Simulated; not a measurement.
# Rb2O6N2, PBE: a self-consistent calculation at fixed positions

Program: an electronic-structure code (development build), plane waves with its own PAW datasets. The cell is disordered. It was generated, and needn't be a real material.

## Input

Lengths are in Å, energies in eV and positions fractional. Keys for the starting density, mixing and convergence are left out.

```yaml
crystal:
  lattice:
    - [6.547822, -0.125546, -1.143348]
    - [0.484018, 4.903655, -0.016865]
    - [0.373349, -0.365059, 4.790061]
  atoms:
    - { symbol: Rb, position: [0.537697, 0.379702, 0.061181] }
    - { symbol: Rb, position: [0.033134, 0.242705, 0.718664] }
    - { symbol: O, position: [0.938377, 0.764434, 0.388256] }
    - { symbol: O, position: [0.655221, 0.050332, 0.513094] }
    - { symbol: O, position: [0.15529, 0.540308, 0.294354] }
    - { symbol: O, position: [0.928163, 0.748461, 0.999035] }
    - { symbol: O, position: [0.703806, 0.863346, 0.186503] }
    - { symbol: O, position: [0.903303, 0.071341, 0.193684] }
    - { symbol: "N", position: [0.20512, 0.78879, 0.044028] }
    - { symbol: "N", position: [0.722731, 0.645898, 0.553494] }
kpoints:
  mp_grid: { grid: [3, 4, 4], shift: [0.5, 0.5, 0.5] }
magnetization:
  spin_polarized: false
scf:
  occupations: { method: fermi_dirac, width: 0.0811 }
  lower_state_search: "off"
hamiltonian:
  pseudopotentials: { kind: paw }
  xc: pbe
basis:
  ecutwfc: 420
```

## Result

- Free energy: -10677.5036 eV per cell, -1067.7504 eV per atom (its zero depends on the PAW datasets)
- Energy extrapolated to zero smearing: -10677.3881 eV per cell
- Valence electrons: 64
- k-points at the start of the run: 24
- Spin: not polarised

Electrons near each atom are the smooth valence density's integral over a sphere (radii in Å: Rb 1.40, O 0.95, N 1.02). The spheres may overlap, only waves up to 11 Å⁻¹ are summed, and the values aren't ionic charges.

| Atom | Electrons |
|---|---|
| Rb 1 | 7.50 |
| Rb 2 | 7.52 |
| O 3 | 5.32 |
| O 4 | 5.30 |
| O 5 | 5.32 |
| O 6 | 5.34 |
| O 7 | 5.36 |
| O 8 | 5.37 |
| N 9 | 4.27 |
| N 10 | 4.22 |

Long-wave Fourier components of the smooth valence density, as the integral over the cell of the density times exp(-iG·r), in electrons:

| h k l | d, Å | Re | Im |
|---|---|---|---|
| 1 0 0 | 6.602 | 13.7 | 13.4 |
| 0 1 0 | 4.902 | 2.59 | 8.42 |
| 0 0 1 | 4.787 | 3.06 | -13.6 |
| 1 1 0 | 4.080 | -0.98 | 16.0 |
| 1 0 -1 | 4.049 | -3.71 | -3.84 |
| 1 -1 0 | 3.806 | 5.93 | 3.07 |
| 1 0 1 | 3.723 | 2.63 | -6.49 |
| 0 1 -1 | 3.541 | -10.5 | 3.02 |
| 0 1 1 | 3.320 | 7.16 | -0.14 |
| 2 0 0 | 3.301 | 2.74 | -7.07 |
| 1 1 -1 | 3.285 | -4.95 | 3.82 |
| 1 -1 -1 | 2.981 | 1.19 | -5.18 |
| 1 -1 1 | 2.978 | 4.48 | -6.38 |
| 1 1 1 | 2.952 | 22.4 | -0.53 |

This state isn't known to be the ground state.
